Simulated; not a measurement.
# Ba2TiKF6, r2SCAN: a self-consistent calculation at fixed positions

Program: an electronic-structure code (development build), plane waves with its own PAW datasets. The cell is a known structure type with other elements put in, at an estimated volume. It was generated, and needn't be a real material.

## Input

Lengths are in Å, energies in eV and positions fractional. Keys for the starting density, mixing and convergence are left out.

```yaml
crystal:
  lattice:
    - [0.0, 4.47331715, 4.47331715]
    - [4.47331715, 0.0, 4.47331715]
    - [4.47331715, 4.47331715, 0.0]
  atoms:
    - { symbol: Ba, position: [0.25, 0.25, 0.25] }
    - { symbol: Ba, position: [0.75, 0.75, 0.75] }
    - { symbol: Ti, position: [0.0, 0.0, 0.0] }
    - { symbol: K, position: [0.5, 0.5, 0.5] }
    - { symbol: F, position: [0.784, 0.216, 0.216] }
    - { symbol: F, position: [0.216, 0.784, 0.216] }
    - { symbol: F, position: [0.216, 0.784, 0.784] }
    - { symbol: F, position: [0.784, 0.216, 0.784] }
    - { symbol: F, position: [0.216, 0.216, 0.784] }
    - { symbol: F, position: [0.784, 0.784, 0.216] }
kpoints:
  mp_grid: { grid: [4, 4, 4], shift: [0.0, 0.0, 0.0] }
magnetization:
  spin_polarized: false
scf:
  occupations: { method: fermi_dirac }
  lower_state_search: "off"
hamiltonian:
  pseudopotentials: { kind: paw }
  xc: r2scan
basis:
  ecutwfc: 500
```

## Result

- Free energy: -20847.1817 eV per cell, -2084.7182 eV per atom (its zero depends on the PAW datasets)
- Energy extrapolated to zero smearing: -20846.9920 eV per cell
- Valence electrons: 83
- k-points at the start of the run: 8
- Spin: not polarised

Electrons near each atom are the smooth valence density's integral over a sphere (radii in Å: Ba 1.40, Ti 1.40, K 1.40, F 0.96). The spheres may overlap, only waves up to 11 Å⁻¹ are summed, and the values aren't ionic charges.

| Atom | Electrons |
|---|---|
| Ba 1 | 7.36 |
| Ba 2 | 7.36 |
| Ti 3 | 12.08 |
| K 4 | 7.94 |
| F 5 | 6.76 |
| F 6 | 6.76 |
| F 7 | 6.76 |
| F 8 | 6.76 |
| F 9 | 6.76 |
| F 10 | 6.76 |

Long-wave Fourier components of the smooth valence density, as its integral over the cell times exp(-iG·r), in electrons:

| h k l | d, Å | Re | Im |
|---|---|---|---|
| 0 1 0 | 5.165 | 11.0 | 0.00 |
| 1 0 0 | 5.165 | 11.0 | 0.00 |
| 1 1 1 | 5.165 | 11.0 | 0.00 |
| 0 0 1 | 5.165 | 11.0 | 0.00 |
| 0 1 1 | 4.473 | 18.1 | 0.00 |
| 1 0 1 | 4.473 | 18.1 | 0.00 |
| 1 1 0 | 4.473 | 18.1 | 0.00 |
| 1 -1 0 | 3.163 | 11.0 | 0.00 |
| 1 2 1 | 3.163 | 11.0 | 0.00 |
| 2 1 1 | 3.163 | 11.0 | 0.00 |
| 0 1 -1 | 3.163 | 11.0 | 0.00 |
| 1 0 -1 | 3.163 | 11.0 | 0.00 |
| 1 1 2 | 3.163 | 11.0 | 0.00 |
| 0 2 1 | 2.697 | 0.32 | 0.00 |

This state isn't known to be the ground state.
